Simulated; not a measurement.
# K2SiF6, a composed functional: a self-consistent calculation at fixed positions

Program: an electronic-structure code (development build), plane waves with its own PAW datasets. The cell is a slab in vacuum. It was generated, and needn't be a real material.

## Input

Lengths are in Å, energies in eV and positions fractional. Keys for the starting density, mixing and convergence are left out.

```yaml
crystal:
  lattice:
    - [5.865346, 0.0, 0.0]
    - [2.975018, -5.120295, 0.0]
    - [0.0, 0.0, 12.920164]
  atoms:
    - { symbol: K, position: [0.494881, 0.450951, 0.284589] }
    - { symbol: K, position: [0.846897, 0.82431, 0.095917] }
    - { symbol: Si, position: [0.171548, 0.183823, 0.183832] }
    - { symbol: F, position: [0.286341, 0.350145, 0.118401] }
    - { symbol: F, position: [0.445429, 0.013445, 0.259603] }
    - { symbol: F, position: [0.036425, 0.017144, 0.260851] }
    - { symbol: F, position: [0.898166, 0.321028, 0.109386] }
    - { symbol: F, position: [0.988189, 0.445504, 0.265776] }
    - { symbol: F, position: [0.290283, 0.904856, 0.099953] }
kpoints:
  mp_grid: { grid: [4, 4, 1], shift: [0.0, 0.0, 0.0] }
magnetization:
  spin_polarized: false
scf:
  occupations: { method: fermi_dirac }
  lower_state_search: "off"
hamiltonian:
  pseudopotentials: { kind: paw }
  xc: { exchange: r2scan, correlation: pbesol }
basis:
  ecutwfc: 500
```

## Result

- Free energy: -8612.7482 eV per cell, -956.9720 eV per atom (its zero depends on the PAW datasets)
- Energy extrapolated to zero smearing: -8612.7482 eV per cell
- Valence electrons: 64
- k-points at the start of the run: 10
- Spin: not polarised

Electrons near each atom are the smooth valence density's integral over a sphere (radii in Å: K 1.40, Si 1.40, F 0.96). The spheres may overlap, only waves up to 11 Å⁻¹ are summed, and the values aren't ionic charges.

| Atom | Electrons |
|---|---|
| K 1 | 7.80 |
| K 2 | 7.80 |
| Si 3 | 6.97 |
| F 4 | 6.84 |
| F 5 | 6.82 |
| F 6 | 6.79 |
| F 7 | 6.85 |
| F 8 | 6.82 |
| F 9 | 6.79 |

Long-wave Fourier components of the smooth valence density, as its integral over the cell times exp(-iG·r), in electrons:

| h k l | d, Å | Re | Im |
|---|---|---|---|
| 0 0 1 | 12.920 | 21.3 | -50.6 |
| 0 0 2 | 6.460 | -22.1 | -22.6 |
| 0 1 0 | 5.120 | 3.06 | -8.85 |
| 1 1 0 | 5.108 | -4.97 | -7.54 |
| 1 0 0 | 5.072 | 7.05 | -8.45 |
| 0 1 1 | 4.760 | -5.40 | -2.26 |
| 0 1 -1 | 4.760 | 12.0 | 1.36 |
| 1 1 1 | 4.750 | -10.8 | 1.47 |
| 1 1 -1 | 4.750 | 2.31 | -5.54 |
| 1 0 1 | 4.721 | -1.42 | -7.20 |
| 1 0 -1 | 4.721 | 13.1 | 1.88 |
| 0 0 3 | 4.307 | -3.68 | 1.28 |
| 0 1 2 | 4.013 | -1.42 | 3.71 |
| 0 1 -2 | 4.013 | 1.81 | 11.1 |

This state isn't known to be the ground state.
